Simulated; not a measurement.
# Cu2Ho2As4, PBEsol: a self-consistent calculation at fixed positions

Program: an electronic-structure code (development build), plane waves with its own PAW datasets. The cell is a known structure type with other elements put in, then strained and with its atoms displaced. It was generated, and needn't be a real material.

## Input

Lengths are in Å, energies in eV and positions fractional. Keys for the starting density, mixing and convergence are left out.

```yaml
crystal:
  lattice:
    - [3.960513, 0.03912, -0.066087]
    - [0.03912, 3.747287, -0.034086]
    - [-0.167592, -0.086439, 9.990213]
  atoms:
    - { symbol: Cu, position: [0.793435, 0.275499, 0.492871] }
    - { symbol: Cu, position: [0.200859, 0.750634, 0.482973] }
    - { symbol: Ho, position: [0.27193, 0.202447, 0.241389] }
    - { symbol: Ho, position: [0.765432, 0.763634, 0.758198] }
    - { symbol: As, position: [0.738833, 0.280747, 0.995895] }
    - { symbol: As, position: [0.234925, 0.820334, 0.005274] }
    - { symbol: As, position: [0.689274, 0.66407, 0.322818] }
    - { symbol: As, position: [0.181915, 0.308708, 0.678238] }
kpoints:
  mp_grid: { grid: [5, 5, 2], shift: [0.0, 0.0, 0.5] }
magnetization:
  spin_polarized: false
scf:
  occupations: { method: fermi_dirac }
  lower_state_search: "off"
hamiltonian:
  pseudopotentials: { kind: paw }
  xc: pbesol
basis:
  ecutwfc: 420
```

## Result

- Free energy: -54845.7429 eV per cell, -6855.7179 eV per atom (its zero depends on the PAW datasets)
- Energy extrapolated to zero smearing: -54845.1128 eV per cell
- Valence electrons: 140
- k-points at the start of the run: 25
- Spin: not polarised

Electrons near each atom are the smooth valence density's integral over a sphere (radii in Å: Cu 1.40, Ho 1.40, As 1.40). The spheres may overlap, only waves up to 11 Å⁻¹ are summed, and the values aren't ionic charges.

| Atom | Electrons |
|---|---|
| Cu 1 | 18.77 |
| Cu 2 | 18.61 |
| Ho 3 | 19.18 |
| Ho 4 | 19.12 |
| As 5 | 14.01 |
| As 6 | 14.07 |
| As 7 | 14.41 |
| As 8 | 14.31 |

Long-wave Fourier components of the smooth valence density, as its integral over the cell times exp(-iG·r), in electrons:

| h k l | d, Å | Re | Im |
|---|---|---|---|
| 0 0 1 | 9.985 | -18.6 | -2.86 |
| 0 0 2 | 4.992 | 8.58 | 4.98 |
| 1 0 0 | 3.958 | 9.41 | 0.45 |
| 0 1 0 | 3.746 | -3.92 | -0.92 |
| 1 0 -1 | 3.722 | 4.37 | -11.4 |
| 1 0 1 | 3.639 | -22.1 | 10.5 |
| 0 1 -1 | 3.528 | 19.4 | 1.08 |
| 0 1 1 | 3.488 | -0.13 | -2.40 |
| 0 0 3 | 3.328 | 8.17 | -7.33 |
| 1 0 -2 | 3.153 | 26.4 | 5.27 |
| 1 0 2 | 3.053 | -8.30 | -4.46 |
| 0 1 -2 | 3.022 | 18.2 | 1.32 |
| 0 1 2 | 2.972 | -17.1 | -3.00 |
| 1 1 0 | 2.748 | 4.05 | -13.9 |

This state isn't known to be the ground state.
